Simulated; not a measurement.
# GeSrP2O7, r2SCAN: a self-consistent calculation at fixed positions

Program: an electronic-structure code (development build), plane waves with its own PAW datasets. The cell is a crystal's, with a point defect. It was generated, and needn't be a real material.

## Input

Lengths are in Å, energies in eV and positions fractional. Keys for the starting density, mixing and convergence are left out.

```yaml
crystal:
  lattice:
    - [3.871313, 2.490057, -0.043446]
    - [3.875329, -2.496287, -0.010864]
    - [0.563873, 0.046722, -7.151926]
  atoms:
    - { symbol: Ge, position: [0.012823, 0.990609, 0.002533] }
    - { symbol: Sr, position: [0.997605, 0.999478, 0.486257] }
    - { symbol: P, position: [0.361275, 0.366461, 0.788443] }
    - { symbol: P, position: [0.633442, 0.619918, 0.196223] }
    - { symbol: O, position: [0.233903, 0.245984, 0.933157] }
    - { symbol: O, position: [0.336258, 0.308207, 0.603345] }
    - { symbol: O, position: [0.697465, 0.670185, 0.406013] }
    - { symbol: O, position: [0.761018, 0.215035, 0.811625] }
    - { symbol: O, position: [0.747381, 0.257817, 0.188816] }
    - { symbol: O, position: [0.250166, 0.780667, 0.184433] }
    - { symbol: O, position: [0.208455, 0.745583, 0.811387] }
kpoints:
  mp_grid: { grid: [4, 4, 3], shift: [0.5, 0.0, 0.0] }
magnetization:
  spin_polarized: false
scf:
  occupations: { method: fermi_dirac, width: 0.0535 }
  lower_state_search: "off"
hamiltonian:
  pseudopotentials: { kind: paw }
  xc: r2scan
basis:
  ecutwfc: 500
```

## Result

- Free energy: -13361.8212 eV per cell, -1214.7110 eV per atom (its zero depends on the PAW datasets)
- Energy extrapolated to zero smearing: -13361.8212 eV per cell
- Valence electrons: 76
- k-points at the start of the run: 24
- Spin: not polarised

Electrons near each atom are the smooth valence density's integral over a sphere (radii in Å: Ge 1.40, Sr 1.40, P 1.39, O 0.95). The spheres may overlap, only waves up to 11 Å⁻¹ are summed, and the values aren't ionic charges.

| Atom | Electrons |
|---|---|
| Ge 1 | 14.82 |
| Sr 2 | 8.03 |
| P 3 | 10.78 |
| P 4 | 7.77 |
| O 5 | 6.23 |
| O 6 | 6.08 |
| O 7 | 5.83 |
| O 8 | 5.89 |
| O 9 | 6.01 |
| O 10 | 6.01 |
| O 11 | 5.99 |

Long-wave Fourier components of the smooth valence density, as its integral over the cell times exp(-iG·r), in electrons:

| h k l | d, Å | Re | Im |
|---|---|---|---|
| 0 0 1 | 7.147 | 11.3 | 1.82 |
| 0 1 0 | 4.193 | 11.1 | -4.83 |
| 1 0 0 | 4.183 | 11.6 | -5.15 |
| 1 1 0 | 3.859 | 24.2 | 0.52 |
| 1 0 1 | 3.704 | 18.9 | -5.28 |
| 0 1 1 | 3.674 | 18.3 | -3.52 |
| 0 0 2 | 3.574 | 4.90 | 3.48 |
| 0 1 -1 | 3.562 | -2.05 | -3.46 |
| 1 1 1 | 3.524 | 1.56 | -3.61 |
| 1 0 -1 | 3.523 | -1.87 | -6.14 |
| 1 1 -1 | 3.280 | 22.6 | 1.93 |
| 1 0 2 | 2.798 | 9.43 | -0.18 |
| 0 1 2 | 2.769 | 9.37 | -1.18 |
| 1 1 2 | 2.742 | -0.06 | -4.60 |

This state isn't known to be the ground state.
